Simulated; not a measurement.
# PrS, a composed functional: a self-consistent calculation at fixed positions

Program: an electronic-structure code (development build), plane waves with its own PAW datasets. The cell matches entry 1538167 of the Crystallography Open Database, at 1.034 times its volume per atom.

## Input

Lengths are in Å, energies in eV and positions fractional. Keys for the starting density, mixing and convergence are left out.

```yaml
crystal:
  lattice:
    - [0.0, 2.899, 2.899]
    - [2.899, 0.0, 2.899]
    - [2.899, 2.899, 0.0]
  atoms:
    - { symbol: Pr, position: [0.0, 0.0, 0.0], spin: 2.0 }
    - { symbol: S, position: [0.5, 0.5, 0.5], spin: 0.0 }
kpoints:
  mp_grid: { grid: [3, 3, 3], shift: [0, 0, 0] }
magnetization:
  spin_polarized: true
scf:
  occupations: { method: fermi_dirac }
hamiltonian:
  pseudopotentials: { kind: paw }
  xc: { exchange: pbe, correlation: pbe, exx: { coeff: 0.218 } }
basis:
  ecutwfc: 420
```

## Result

The hybrid ran on the mesh above. Its free energy and density were then corrected to a 5×5×5 mesh, by adding the change that a PBE run showed between the two meshes.

- Free energy: -7843.2141 eV per cell, -3921.6070 eV per atom (its zero depends on the PAW datasets)
- Valence electrons: 19
- Spin: collinear
- Total spin moment of the cell: about 2.4 μB

Electrons near each atom are the smooth valence density's integral over a sphere (radii in Å: Pr 1.40, S 1.32). The spheres may overlap, only waves up to 11 Å⁻¹ are summed, and the values aren't ionic charges. The spin moments are the program's own, from other spheres that don't overlap.

| Atom | Electrons | Spin moment, μB |
|---|---|---|
| Pr 1 | 10.39 | 2.21 |
| S 2 | 5.46 | 0.00 |

Long-wave Fourier components of the smooth valence density, as its integral over the cell times exp(-iG·r), in electrons:

| h k l | d, Å | Re | Im |
|---|---|---|---|
| 1 1 1 | 3.348 | 3.30 | 0.00 |
| 0 0 1 | 3.348 | 3.27 | 0.00 |
| 0 1 0 | 3.348 | 3.27 | 0.00 |
| 1 0 0 | 3.348 | 3.27 | 0.00 |
| 0 1 1 | 2.899 | 7.81 | 0.00 |
| 1 0 1 | 2.899 | 7.81 | 0.00 |
| 1 1 0 | 2.899 | 7.79 | 0.00 |
| 1 2 1 | 2.050 | 3.50 | 0.00 |
| 2 1 1 | 2.050 | 3.50 | 0.00 |
| 0 1 -1 | 2.050 | 3.48 | 0.00 |
| 1 0 -1 | 2.050 | 3.48 | 0.00 |
| 1 1 2 | 2.050 | 3.52 | 0.00 |
| 1 -1 0 | 2.050 | 3.48 | 0.00 |
| 0 1 2 | 1.748 | 1.20 | 0.00 |

This state isn't known to be the ground state. An open f shell has many self-consistent states, and a run often ends in a higher one.
